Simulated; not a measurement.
# Sb6Be6Na6, PBE: a self-consistent calculation at fixed positions

Program: an electronic-structure code (development build), plane waves with its own PAW datasets. The cell is a slab in vacuum. It was generated, and needn't be a real material.

## Input

Lengths are in Å, energies in eV and positions fractional. Keys for the starting density, mixing and convergence are left out.

```yaml
crystal:
  lattice:
    - [10.241574, 0.0, 0.0]
    - [-0.907558, 4.113597, 0.0]
    - [0.0, 0.0, 22.248258]
  atoms:
    - { symbol: Sb, position: [0.169946, 0.970223, 0.104149] }
    - { symbol: Sb, position: [0.036912, 0.396191, 0.257941] }
    - { symbol: Sb, position: [0.904111, 0.822191, 0.420004] }
    - { symbol: Sb, position: [0.641847, 0.683383, 0.129643] }
    - { symbol: Sb, position: [0.521199, 0.141051, 0.284129] }
    - { symbol: Sb, position: [0.385196, 0.589108, 0.442168] }
    - { symbol: Be, position: [0.725788, 0.747241, 0.026478] }
    - { symbol: Be, position: [0.59793, 0.183507, 0.178215] }
    - { symbol: Be, position: [0.468447, 0.604505, 0.336424] }
    - { symbol: Be, position: [0.214309, 0.485734, 0.053789] }
    - { symbol: Be, position: [0.087572, 0.92772, 0.20734] }
    - { symbol: Be, position: [0.954187, 0.363789, 0.366705] }
    - { symbol: Na, position: [0.902273, 0.346855, 0.116156] }
    - { symbol: Na, position: [0.775417, 0.769135, 0.27435] }
    - { symbol: Na, position: [0.649289, 0.214547, 0.428053] }
    - { symbol: Na, position: [0.466176, 0.114899, 0.043861] }
    - { symbol: Na, position: [0.337425, 0.546866, 0.189244] }
    - { symbol: Na, position: [0.214798, 0.992341, 0.353694] }
kpoints:
  mp_grid: { grid: [2, 5, 1], shift: [0.5, 0.5, 0.0] }
magnetization:
  spin_polarized: false
scf:
  occupations: { method: fermi_dirac }
  lower_state_search: "off"
hamiltonian:
  pseudopotentials: { kind: paw }
  xc: pbe
basis:
  ecutwfc: 420
```

## Result

- Free energy: -48378.2956 eV per cell, -2687.6831 eV per atom (its zero depends on the PAW datasets)
- Energy extrapolated to zero smearing: -48378.1477 eV per cell
- Valence electrons: 156
- k-points at the start of the run: 5
- Spin: not polarised

Electrons near each atom are the smooth valence density's integral over a sphere (radii in Å: Sb 1.40, Be 1.31, Na 1.40). The spheres may overlap, only waves up to 11 Å⁻¹ are summed, and the values aren't ionic charges.

| Atom | Electrons |
|---|---|
| Sb 1 | 13.24 |
| Sb 2 | 13.21 |
| Sb 3 | 13.11 |
| Sb 4 | 13.28 |
| Sb 5 | 13.22 |
| Sb 6 | 12.97 |
| Be 7 | 1.27 |
| Be 8 | 1.78 |
| Be 9 | 1.71 |
| Be 10 | 1.52 |
| Be 11 | 1.74 |
| Be 12 | 1.65 |
| Na 13 | 8.19 |
| Na 14 | 8.20 |
| Na 15 | 8.19 |
| Na 16 | 8.19 |
| Na 17 | 8.22 |
| Na 18 | 8.20 |

Long-wave Fourier components of the smooth valence density, as its integral over the cell times exp(-iG·r), in electrons:

| h k l | d, Å | Re | Im |
|---|---|---|---|
| 0 0 1 | 22.248 | -2.35 | -106 |
| 0 0 2 | 11.124 | -9.81 | -1.11 |
| 1 0 0 | 10.001 | -8.77 | -0.96 |
| 1 0 1 | 9.122 | -0.18 | -2.19 |
| 1 0 -1 | 9.122 | -0.47 | -5.34 |
| 1 0 2 | 7.437 | -11.2 | -1.89 |
| 1 0 -2 | 7.437 | -4.45 | -1.40 |
| 0 0 3 | 7.416 | -7.32 | -37.4 |
| 1 0 3 | 5.957 | -1.36 | 1.58 |
| 1 0 -3 | 5.957 | 0.72 | -4.90 |
| 0 0 4 | 5.562 | -13.3 | 4.19 |
| 2 0 0 | 5.000 | 9.80 | -0.23 |
| 2 0 1 | 4.879 | -9.66 | -26.9 |
| 2 0 -1 | 4.879 | 2.95 | -11.6 |

This state isn't known to be the ground state.
